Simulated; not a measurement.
# B2Tl6P4, r2SCAN: a self-consistent calculation at fixed positions

Program: an electronic-structure code (development build), plane waves with its own PAW datasets. The cell is a known structure type with other elements put in, at an estimated volume, with no exact symmetry. It was generated, and needn't be a real material.

## Input

Lengths are in Å, energies in eV and positions fractional. Keys for the starting density, mixing and convergence are left out.

```yaml
crystal:
  lattice:
    - [4.26555641, 4.09704351, 0.04324775]
    - [4.48008257, -4.31863599, 0.03113577]
    - [2.96125663, -0.08834974, -7.93002038]
  atoms:
    - { symbol: B, position: [0.210031, 0.757576, 0.757768] }
    - { symbol: B, position: [0.796045, 0.25035, 0.214063] }
    - { symbol: Tl, position: [0.162836, 0.873358, 0.24532] }
    - { symbol: Tl, position: [0.830798, 0.1833, 0.734208] }
    - { symbol: P, position: [0.141627, 0.69427, 0.609902] }
    - { symbol: P, position: [0.33831, 0.924279, 0.852266] }
    - { symbol: P, position: [0.891217, 0.365082, 0.350566] }
    - { symbol: P, position: [0.665763, 0.091141, 0.133453] }
    - { symbol: Tl, position: [0.350436, 0.232342, 0.493785] }
    - { symbol: Tl, position: [0.769768, 0.646475, 0.020764] }
    - { symbol: Tl, position: [0.660469, 0.757452, 0.515778] }
    - { symbol: Tl, position: [0.270998, 0.296976, 0.964718] }
kpoints:
  mp_grid: { grid: [3, 3, 3], shift: [0.5, 0.0, 0.5] }
magnetization:
  spin_polarized: false
scf:
  occupations: { method: fermi_dirac }
  lower_state_search: "off"
hamiltonian:
  pseudopotentials: { kind: paw }
  xc: r2scan
basis:
  ecutwfc: 500
```

## Result

- Free energy: -72097.0307 eV per cell, -6008.0859 eV per atom (its zero depends on the PAW datasets)
- Energy extrapolated to zero smearing: -72097.0148 eV per cell
- Valence electrons: 104
- k-points at the start of the run: 14
- Spin: not polarised

Electrons near each atom are the smooth valence density's integral over a sphere (radii in Å: B 1.15, Tl 1.40, P 1.39). The spheres may overlap, only waves up to 11 Å⁻¹ are summed, and the values aren't ionic charges.

| Atom | Electrons |
|---|---|
| B 1 | 3.52 |
| B 2 | 3.44 |
| Tl 3 | 11.23 |
| Tl 4 | 11.19 |
| P 5 | 5.01 |
| P 6 | 4.75 |
| P 7 | 4.74 |
| P 8 | 4.85 |
| Tl 9 | 11.21 |
| Tl 10 | 11.22 |
| Tl 11 | 11.22 |
| Tl 12 | 11.27 |

Long-wave Fourier components of the smooth valence density, as its integral over the cell times exp(-iG·r), in electrons:

| h k l | d, Å | Re | Im |
|---|---|---|---|
| 0 0 1 | 7.955 | -0.80 | 1.26 |
| 0 1 0 | 6.016 | 6.98 | -3.41 |
| 1 0 0 | 5.743 | 1.46 | 0.06 |
| 0 1 1 | 5.516 | 2.09 | -3.41 |
| 1 0 1 | 5.287 | 3.14 | -2.09 |
| 0 1 -1 | 4.304 | -10.7 | -0.59 |
| 1 1 1 | 4.295 | -3.87 | -1.25 |
| 1 0 -1 | 4.208 | 7.74 | 1.96 |
| 1 -1 0 | 4.204 | 6.91 | -8.07 |
| 1 1 0 | 4.106 | -8.78 | -4.12 |
| 0 0 2 | 3.977 | 11.4 | -2.63 |
| 0 1 2 | 3.787 | -8.70 | -0.16 |
| 1 -1 -1 | 3.722 | 14.3 | -2.90 |
| 1 -1 1 | 3.711 | -11.2 | -5.06 |

This state isn't known to be the ground state.
